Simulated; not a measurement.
# Au2In4H, a composed functional: a self-consistent calculation at fixed positions

Program: an electronic-structure code (development build), plane waves with its own PAW datasets. The cell is a crystal's, with a point defect. It was generated, and needn't be a real material.

## Input

Lengths are in Å, energies in eV and positions fractional. Keys for the starting density, mixing and convergence are left out.

```yaml
crystal:
  lattice:
    - [-3.271186, 0.038301, 3.317689]
    - [3.218889, 0.047912, 3.265391]
    - [0.009611, 6.421844, 0.086213]
  atoms:
    - { symbol: Au, position: [0.009356, 0.989328, 0.007091] }
    - { symbol: Au, position: [0.530852, 0.515748, 0.490724] }
    - { symbol: In, position: [0.991316, 0.539041, 0.255431] }
    - { symbol: In, position: [0.486287, 0.989305, 0.746689] }
    - { symbol: In, position: [0.975321, 0.509098, 0.740598] }
    - { symbol: In, position: [0.506769, 0.013386, 0.230002] }
    - { symbol: H, position: [0.054856, 0.974236, 0.523327] }
kpoints:
  mp_grid: { grid: [2, 2, 2], shift: [0, 0, 0] }
magnetization:
  spin_polarized: false
scf:
  occupations: { method: cold, width: 0.0143 }
hamiltonian:
  pseudopotentials: { kind: paw }
  xc: { preset: r2scan0, exx: 0.154 }
basis:
  ecutwfc: 500
```

## Result

The hybrid ran on the mesh above. Its free energy and density were then corrected to a 4×4×3 mesh, by adding the change that an r2SCAN run showed between the two meshes.

- Free energy: -48785.5683 eV per cell, -6969.3669 eV per atom (its zero depends on the PAW datasets)
- Valence electrons: 91
- k-points at the start of the run: 8
- Spin: not polarised

Electrons near each atom are the smooth valence density's integral over a sphere (radii in Å: Au 1.40, In 1.40, H 0.66). The spheres may overlap, only waves up to 11 Å⁻¹ are summed, and the values aren't ionic charges.

| Atom | Electrons |
|---|---|
| Au 1 | 18.08 |
| Au 2 | 18.08 |
| In 3 | 11.54 |
| In 4 | 11.45 |
| In 5 | 11.46 |
| In 6 | 11.48 |
| H 7 | 0.56 |

Long-wave Fourier components of the smooth valence density, as its integral over the cell times exp(-iG·r), in electrons:

| h k l | d, Å | Re | Im |
|---|---|---|---|
| 0 0 1 | 6.420 | -0.81 | -1.53 |
| 1 0 0 | 4.658 | 1.04 | 3.43 |
| 0 1 0 | 4.584 | 1.19 | 5.48 |
| 1 0 1 | 3.800 | 25.4 | -3.16 |
| 0 1 1 | 3.768 | 28.9 | -0.63 |
| 1 0 -1 | 3.741 | 24.3 | -3.39 |
| 0 1 -1 | 3.694 | 27.8 | -0.88 |
| 1 1 0 | 3.290 | -6.65 | -3.16 |
| 1 -1 0 | 3.245 | -6.05 | -7.68 |
| 0 0 2 | 3.210 | -6.11 | -2.59 |
| 1 1 1 | 2.960 | 3.73 | 2.57 |
| 1 -1 -1 | 2.900 | 0.08 | 1.40 |
| 1 1 -1 | 2.897 | -4.28 | 4.86 |
| 1 -1 1 | 2.892 | -1.65 | -1.18 |

This state isn't known to be the ground state.
